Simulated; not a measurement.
# F8Zn2Sr2, a composed functional: a self-consistent calculation at fixed positions

Program: an electronic-structure code (development build), plane waves with its own PAW datasets. The cell matches entry 1529059 of the Crystallography Open Database, at 0.981 times its volume per atom.

## Input

Lengths are in Å, energies in eV and positions fractional. Keys for the starting density, mixing and convergence are left out.

```yaml
crystal:
  lattice:
    - [0.0, 5.413663, 0.0]
    - [5.413663, 0.0, 0.0]
    - [2.706832, 2.706832, -5.791765]
  atoms:
    - { symbol: F, position: [0.227, 0.322, 0.836] }
    - { symbol: F, position: [0.072, 0.187, 0.336] }
    - { symbol: F, position: [0.937, 0.842, 0.836] }
    - { symbol: F, position: [0.592, 0.477, 0.336] }
    - { symbol: F, position: [0.523, 0.928, 0.664] }
    - { symbol: F, position: [0.678, 0.063, 0.164] }
    - { symbol: F, position: [0.813, 0.408, 0.664] }
    - { symbol: F, position: [0.158, 0.773, 0.164] }
    - { symbol: Zn, position: [0.0, 0.0, 0.0] }
    - { symbol: Zn, position: [0.75, 0.25, 0.5] }
    - { symbol: Sr, position: [0.5, 0.5, 0.0] }
    - { symbol: Sr, position: [0.25, 0.75, 0.5] }
kpoints:
  mp_grid: { grid: [4, 4, 3], shift: [0.0, 0.0, 0.0] }
magnetization:
  spin_polarized: false
scf:
  occupations: { method: fermi_dirac }
  lower_state_search: "off"
hamiltonian:
  pseudopotentials: { kind: paw }
  xc: { exchange: b88, correlation: pbe }
basis:
  ecutwfc: 420
```

## Result

- Free energy: -20263.3322 eV per cell, -1688.6110 eV per atom (its zero depends on the PAW datasets)
- Energy extrapolated to zero smearing: -20263.3322 eV per cell
- Valence electrons: 100
- k-points at the start of the run: 26
- Spin: not polarised

Electrons near each atom are the smooth valence density's integral over a sphere (radii in Å: F 0.96, Zn 1.40, Sr 1.40). The spheres may overlap, only waves up to 11 Å⁻¹ are summed, and the values aren't ionic charges.

| Atom | Electrons |
|---|---|
| F 1 | 6.78 |
| F 2 | 6.78 |
| F 3 | 6.78 |
| F 4 | 6.78 |
| F 5 | 6.78 |
| F 6 | 6.78 |
| F 7 | 6.78 |
| F 8 | 6.78 |
| Zn 9 | 12.96 |
| Zn 10 | 12.96 |
| Sr 11 | 8.01 |
| Sr 12 | 8.01 |

Long-wave Fourier components of the smooth valence density, as its integral over the cell times exp(-iG·r), in electrons:

| h k l | d, Å | Re | Im |
|---|---|---|---|
| 0 1 0 | 4.904 | 7.23 | -7.23 |
| 0 1 1 | 4.904 | 7.23 | 7.23 |
| 1 0 0 | 4.904 | 7.23 | 7.23 |
| 1 0 1 | 4.904 | 7.23 | -7.23 |
| 1 1 0 | 3.193 | 28.2 | 0.00 |
| 1 1 2 | 3.193 | 28.2 | 0.00 |
| 1 -1 1 | 3.193 | 28.2 | 0.00 |
| 1 -1 -1 | 3.193 | 28.2 | 0.00 |
| 0 1 2 | 3.143 | 10.1 | -10.1 |
| 1 0 2 | 3.143 | 10.1 | 10.1 |
| 0 1 -1 | 3.143 | 10.1 | 10.1 |
| 1 0 -1 | 3.143 | 10.1 | -10.1 |
| 0 0 2 | 2.896 | 4.96 | 0.00 |
| 0 2 1 | 2.707 | -1.76 | 0.00 |

This state isn't known to be the ground state.
